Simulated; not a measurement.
# N4Be4Ca2, PBE: a self-consistent calculation at fixed positions

Program: an electronic-structure code (development build), plane waves with its own PAW datasets. The cell is disordered. It was generated, and needn't be a real material.

## Input

Lengths are in Å, energies in eV and positions fractional. Keys for the starting density, mixing and convergence are left out.

```yaml
crystal:
  lattice:
    - [4.499255, 0.112359, -0.085136]
    - [-0.032137, 4.822044, -0.423111]
    - [-0.039511, -0.042071, 5.498269]
  atoms:
    - { symbol: "N", position: [0.226088, 0.919287, 0.409015] }
    - { symbol: "N", position: [0.841326, 0.734818, 0.725179] }
    - { symbol: "N", position: [0.29697, 0.161099, 0.670475] }
    - { symbol: "N", position: [0.042968, 0.022523, 0.87165] }
    - { symbol: Be, position: [0.580802, 0.676694, 0.435109] }
    - { symbol: Be, position: [0.579361, 0.503905, 0.894087] }
    - { symbol: Be, position: [0.852856, 0.293274, 0.601847] }
    - { symbol: Be, position: [0.224344, 0.557914, 0.645732] }
    - { symbol: Ca, position: [0.054328, 0.481737, 0.182489] }
    - { symbol: Ca, position: [0.560662, 0.024693, 0.080977] }
kpoints:
  mp_grid: { grid: [4, 4, 4], shift: [0.5, 0.0, 0.0] }
magnetization:
  spin_polarized: false
scf:
  occupations: { method: fermi_dirac }
  lower_state_search: "off"
hamiltonian:
  pseudopotentials: { kind: paw }
  xc: pbe
basis:
  ecutwfc: 420
```

## Result

- Free energy: -5533.3001 eV per cell, -553.3300 eV per atom (its zero depends on the PAW datasets)
- Energy extrapolated to zero smearing: -5533.2577 eV per cell
- Valence electrons: 48
- k-points at the start of the run: 32
- Spin: not polarised

Electrons near each atom are the smooth valence density's integral over a sphere (radii in Å: N 1.02, Be 1.31, Ca 1.40). The spheres may overlap, only waves up to 11 Å⁻¹ are summed, and the values aren't ionic charges.

| Atom | Electrons |
|---|---|
| N 1 | 4.60 |
| N 2 | 4.67 |
| N 3 | 4.56 |
| N 4 | 4.59 |
| Be 5 | 2.00 |
| Be 6 | 2.07 |
| Be 7 | 1.76 |
| Be 8 | 2.21 |
| Ca 9 | 8.64 |
| Ca 10 | 8.65 |

Long-wave Fourier components of the smooth valence density, as the integral over the cell of the density times exp(-iG·r), in electrons:

| h k l | d, Å | Re | Im |
|---|---|---|---|
| 0 0 1 | 5.472 | 4.84 | -0.07 |
| 0 1 0 | 4.818 | 6.39 | 0.59 |
| 1 0 0 | 4.499 | 4.48 | -4.57 |
| 0 1 -1 | 3.799 | 2.46 | -6.38 |
| 1 0 -1 | 3.518 | 1.03 | 3.83 |
| 0 1 1 | 3.458 | 1.91 | 1.40 |
| 1 0 1 | 3.434 | -2.79 | 5.56 |
| 1 1 0 | 3.317 | -11.0 | -0.06 |
| 1 -1 0 | 3.260 | -3.74 | -3.82 |
| 1 1 -1 | 2.947 | -4.76 | 1.52 |
| 1 -1 1 | 2.859 | 0.71 | 18.8 |
| 1 -1 -1 | 2.745 | -9.12 | -8.35 |
| 1 1 1 | 2.738 | -2.81 | 7.05 |
| 0 0 2 | 2.736 | -3.65 | -5.89 |

This state isn't known to be the ground state.
